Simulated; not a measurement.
# Ge2OK2Pb2, r2SCAN: a self-consistent calculation at fixed positions

Program: an electronic-structure code (development build), plane waves with its own PAW datasets. The cell is a known structure type with other elements put in, at an estimated volume. It was generated, and needn't be a real material.

## Input

Lengths are in Å, energies in eV and positions fractional. Keys for the starting density, mixing and convergence are left out.

```yaml
crystal:
  lattice:
    - [2.863653, 4.959989, 0.0]
    - [-2.863653, 4.959989, 0.0]
    - [0.0, 0.0, 7.721181]
  atoms:
    - { symbol: Ge, position: [0.0, 0.0, 0.28] }
    - { symbol: Ge, position: [0.0, 0.0, 0.72] }
    - { symbol: O, position: [0.0, 0.0, 0.5] }
    - { symbol: K, position: [0.3333, 0.3334, 0.5] }
    - { symbol: K, position: [0.6667, 0.6666, 0.5] }
    - { symbol: Pb, position: [0.3333, 0.3334, 0.0] }
    - { symbol: Pb, position: [0.6667, 0.6666, 0.0] }
kpoints:
  mp_grid: { grid: [4, 4, 3], shift: [0.0, 0.0, 0.0] }
magnetization:
  spin_polarized: false
scf:
  occupations: { method: fermi_dirac, width: 0.142 }
  lower_state_search: "off"
hamiltonian:
  pseudopotentials: { kind: paw }
  xc: r2scan
basis:
  ecutwfc: 500
```

## Result

- Free energy: -36098.8076 eV per cell, -5156.9725 eV per atom (its zero depends on the PAW datasets)
- Energy extrapolated to zero smearing: -36098.6844 eV per cell
- Valence electrons: 80
- k-points at the start of the run: 14
- Spin: not polarised

Electrons near each atom are the smooth valence density's integral over a sphere (radii in Å: Ge 1.40, O 0.95, K 1.40, Pb 1.40). The spheres may overlap, only waves up to 11 Å⁻¹ are summed, and the values aren't ionic charges.

| Atom | Electrons |
|---|---|
| Ge 1 | 13.34 |
| Ge 2 | 13.34 |
| O 3 | 5.92 |
| K 4 | 7.86 |
| K 5 | 7.86 |
| Pb 6 | 11.87 |
| Pb 7 | 11.87 |

Long-wave Fourier components of the smooth valence density, as its integral over the cell times exp(-iG·r), in electrons:

| h k l | d, Å | Re | Im |
|---|---|---|---|
| 0 0 1 | 7.721 | -1.22 | 0.00 |
| 0 1 0 | 4.960 | 11.6 | 0.00 |
| 1 0 0 | 4.960 | 11.6 | 0.00 |
| 1 1 0 | 4.960 | 11.6 | 0.00 |
| 0 1 1 | 4.173 | -12.9 | 0.00 |
| 0 1 -1 | 4.173 | -12.9 | 0.00 |
| 1 0 1 | 4.173 | -12.8 | 0.00 |
| 1 0 -1 | 4.173 | -12.8 | 0.00 |
| 1 1 1 | 4.173 | -12.8 | 0.00 |
| 1 1 -1 | 4.173 | -12.8 | 0.00 |
| 0 0 2 | 3.861 | 14.8 | 0.00 |
| 0 1 2 | 3.046 | -26.3 | 0.00 |
| 0 1 -2 | 3.046 | -26.3 | 0.00 |
| 1 0 2 | 3.046 | -26.3 | 0.00 |

This state isn't known to be the ground state.
